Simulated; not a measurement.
# Ga4Au4Ca4, r2SCAN: a self-consistent calculation at fixed positions

Program: an electronic-structure code (development build), plane waves with its own PAW datasets. The cell is strained, with displaced atoms. It was generated, and needn't be a real material.

## Input

Lengths are in Å, energies in eV and positions fractional. Keys for the starting density, mixing and convergence are left out.

```yaml
crystal:
  lattice:
    - [7.295384, -0.107086, -0.090794]
    - [-0.066793, 4.560884, 0.092733]
    - [-0.096417, 0.157884, 7.67909]
  atoms:
    - { symbol: Ga, position: [0.198683, 0.244492, 0.084285] }
    - { symbol: Ga, position: [0.310362, 0.700097, 0.574365] }
    - { symbol: Ga, position: [0.662137, 0.24381, 0.405107] }
    - { symbol: Ga, position: [0.835799, 0.761475, 0.930346] }
    - { symbol: Au, position: [0.287898, 0.29307, 0.416145] }
    - { symbol: Au, position: [0.214288, 0.760868, 0.917875] }
    - { symbol: Au, position: [0.807291, 0.257741, 0.08479] }
    - { symbol: Au, position: [0.737128, 0.784666, 0.594004] }
    - { symbol: Ca, position: [0.024775, 0.281337, 0.685215] }
    - { symbol: Ca, position: [0.47541, 0.733333, 0.196379] }
    - { symbol: Ca, position: [0.527387, 0.228958, 0.770081] }
    - { symbol: Ca, position: [0.00836, 0.751819, 0.286031] }
kpoints:
  mp_grid: { grid: [3, 4, 3], shift: [0.0, 0.5, 0.0] }
magnetization:
  spin_polarized: false
scf:
  occupations: { method: fermi_dirac }
  lower_state_search: "off"
hamiltonian:
  pseudopotentials: { kind: paw }
  xc: r2scan
basis:
  ecutwfc: 500
```

## Result

- Free energy: -75109.7885 eV per cell, -6259.1490 eV per atom (its zero depends on the PAW datasets)
- Energy extrapolated to zero smearing: -75109.6948 eV per cell
- Valence electrons: 168
- k-points at the start of the run: 18
- Spin: not polarised

Electrons near each atom are the smooth valence density's integral over a sphere (radii in Å: Ga 1.40, Au 1.40, Ca 1.40). The spheres may overlap, only waves up to 11 Å⁻¹ are summed, and the values aren't ionic charges.

| Atom | Electrons |
|---|---|
| Ga 1 | 12.12 |
| Ga 2 | 12.28 |
| Ga 3 | 12.04 |
| Ga 4 | 12.11 |
| Au 5 | 18.13 |
| Au 6 | 17.98 |
| Au 7 | 17.96 |
| Au 8 | 17.96 |
| Ca 9 | 8.46 |
| Ca 10 | 8.50 |
| Ca 11 | 8.44 |
| Ca 12 | 8.49 |

Long-wave Fourier components of the smooth valence density, as its integral over the cell times exp(-iG·r), in electrons:

| h k l | d, Å | Re | Im |
|---|---|---|---|
| 0 0 1 | 7.673 | -0.24 | -1.72 |
| 1 0 0 | 7.291 | 3.84 | -3.95 |
| 1 0 -1 | 5.350 | 23.7 | -0.49 |
| 1 0 1 | 5.223 | 18.5 | 2.09 |
| 0 1 0 | 4.557 | -3.42 | -0.17 |
| 0 1 1 | 3.989 | -18.1 | 6.40 |
| 1 -1 0 | 3.915 | -0.09 | 5.03 |
| 0 1 -1 | 3.850 | 27.5 | -0.10 |
| 0 0 2 | 3.836 | 25.3 | -5.34 |
| 1 1 0 | 3.816 | 1.43 | 13.3 |
| 2 0 0 | 3.646 | -47.9 | 5.01 |
| 1 -1 -1 | 3.556 | -14.1 | -5.82 |
| 1 1 1 | 3.446 | 10.5 | -15.6 |
| 1 0 -2 | 3.429 | -10.4 | 0.62 |

This state isn't known to be the ground state.
